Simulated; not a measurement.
# SnErAu, r2SCAN +U: a self-consistent calculation at fixed positions

Program: an electronic-structure code (development build), plane waves with its own PAW datasets. The cell is strained, with displaced atoms. It was generated, and needn't be a real material.

## Input

Lengths are in Å, energies in eV and positions fractional. Keys for the starting density, mixing and convergence are left out.

```yaml
crystal:
  lattice:
    - [0.055084, 3.265107, 3.192479]
    - [3.31173, 0.003548, 3.244015]
    - [3.30697, 3.311884, 0.008307]
  atoms:
    - { symbol: Sn, position: [0.996777, 0.013451, 0.001434] }
    - { symbol: Er, position: [0.515639, 0.49261, 0.495956] }
    - { symbol: Au, position: [0.240703, 0.256963, 0.259524] }
kpoints:
  mp_grid: { grid: [5, 5, 5], shift: [0.0, 0.5, 0.0] }
magnetization:
  spin_polarized: false
scf:
  occupations: { method: gaussian, width: 0.0239 }
hamiltonian:
  pseudopotentials: { kind: paw }
  xc: r2scan
  hubbard:
    projectors: all-electron-ortho-atomic
    sites: [{ species: Er, l: f, u_eff: 3.26 }]
basis:
  ecutwfc: 500
```

## Result

- Free energy: -31299.9860 eV per cell, -10433.3287 eV per atom (its zero depends on the PAW datasets)
- Energy extrapolated to zero smearing: -31299.9855 eV per cell
- Valence electrons: 55
- k-points at the start of the run: 63
- Spin: not polarised

Electrons near each atom are the smooth valence density's integral over a sphere (radii in Å: Sn 1.40, Er 1.40, Au 1.40). The spheres may overlap, only waves up to 11 Å⁻¹ are summed, and the values aren't ionic charges.

| Atom | Electrons |
|---|---|
| Sn 1 | 12.38 |
| Er 2 | 20.15 |
| Au 3 | 18.14 |

Eigenvalues of the Hubbard occupation matrices (for one spin):

- Er 2 4f: 0.00 0.92 0.97 0.98 1.00 1.00 1.00

Long-wave Fourier components of the smooth valence density, as its integral over the cell times exp(-iG·r), in electrons:

| h k l | d, Å | Re | Im |
|---|---|---|---|
| 1 1 1 | 3.790 | -6.24 | 13.6 |
| 0 1 0 | 3.786 | -7.48 | -15.5 |
| 0 0 1 | 3.777 | -7.68 | -14.4 |
| 1 0 0 | 3.706 | -5.91 | -11.9 |
| 1 0 1 | 3.286 | 11.5 | -1.01 |
| 0 1 1 | 3.281 | 11.6 | 1.59 |
| 1 1 0 | 3.213 | 11.4 | -1.53 |
| 1 1 2 | 2.340 | 27.2 | -1.46 |
| 1 2 1 | 2.317 | 26.9 | -1.52 |
| 0 1 -1 | 2.313 | 26.9 | -0.08 |
| 1 -1 0 | 2.304 | 26.6 | -0.17 |
| 2 1 1 | 2.282 | 26.4 | -1.67 |
| 1 0 -1 | 2.275 | 26.3 | -0.26 |
| 1 2 2 | 1.991 | -6.22 | -8.13 |

This state isn't known to be the ground state.
